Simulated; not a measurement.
# Ga2Ca4N2, PBE with spin-orbit coupling: a self-consistent calculation at fixed positions

Program: an electronic-structure code (development build), plane waves with its own PAW datasets. The cell is a known structure type with other elements put in, then strained and with its atoms displaced. It was generated, and needn't be a real material.

## Input

Lengths are in Å, energies in eV and positions fractional. Keys for the starting density, mixing and convergence are left out.

```yaml
crystal:
  lattice:
    - [3.418957, 0.033046, -0.017384]
    - [1.614963, -9.938056, -0.146223]
    - [0.024457, -0.067649, -4.869122]
  atoms:
    - { symbol: Ga, position: [0.041284, 0.925329, 0.732666] }
    - { symbol: Ga, position: [0.969902, 0.080206, 0.271463] }
    - { symbol: Ca, position: [0.226081, 0.551272, 0.767419] }
    - { symbol: Ca, position: [0.786977, 0.437131, 0.265596] }
    - { symbol: "N", position: [0.8083, 0.400958, 0.748844] }
    - { symbol: "N", position: [0.2192, 0.599032, 0.262132] }
    - { symbol: Ca, position: [0.4141, 0.234278, 0.747743] }
    - { symbol: Ca, position: [0.627179, 0.765085, 0.250928] }
kpoints:
  mp_grid: { grid: [5, 2, 4], shift: [0.5, 0.5, 0.5] }
magnetization:
  noncollinear: true
  spin_orbit: true
scf:
  occupations: { method: fermi_dirac, width: 0.0858 }
hamiltonian:
  pseudopotentials: { kind: paw_fr }
  xc: pbe
basis:
  ecutwfc: 420
```

## Result

- Free energy: -15606.7017 eV per cell, -1950.8377 eV per atom (its zero depends on the PAW datasets)
- Energy extrapolated to zero smearing: -15606.6690 eV per cell
- Valence electrons: 76
- k-points at the start of the run: 20
- Spin: spinor wavefunctions, with every site's spin moment under 0.01 μB

Electrons near each atom are the smooth valence density's integral over a sphere (radii in Å: Ga 1.40, Ca 1.40, N 1.02). The spheres may overlap, only waves up to 11 Å⁻¹ are summed, and the values aren't ionic charges.

| Atom | Electrons |
|---|---|
| Ga 1 | 11.77 |
| Ga 2 | 11.78 |
| Ca 3 | 8.80 |
| Ca 4 | 8.74 |
| N 5 | 4.82 |
| N 6 | 4.77 |
| Ca 7 | 8.57 |
| Ca 8 | 8.55 |

Long-wave Fourier components of the smooth valence density, as its integral over the cell times exp(-iG·r), in electrons:

| h k l | d, Å | Re | Im |
|---|---|---|---|
| 0 1 0 | 9.950 | -1.62 | -1.01 |
| 0 2 0 | 4.975 | 12.1 | 0.34 |
| 0 0 1 | 4.867 | -3.15 | 0.04 |
| 0 1 1 | 4.421 | 2.60 | 0.61 |
| 0 1 -1 | 4.325 | -6.72 | 0.54 |
| 0 2 1 | 3.529 | -14.3 | 0.88 |
| 0 2 -1 | 3.432 | 11.8 | -1.51 |
| 1 0 0 | 3.380 | 13.8 | 0.31 |
| 1 1 0 | 3.358 | 14.9 | -0.14 |
| 0 3 0 | 3.317 | -5.04 | -0.76 |
| 1 -1 0 | 3.063 | 8.21 | -0.09 |
| 1 2 0 | 3.015 | 8.83 | -1.50 |
| 1 1 1 | 2.784 | -18.4 | 1.77 |
| 1 0 1 | 2.784 | 12.4 | -1.66 |

This state isn't known to be the ground state.
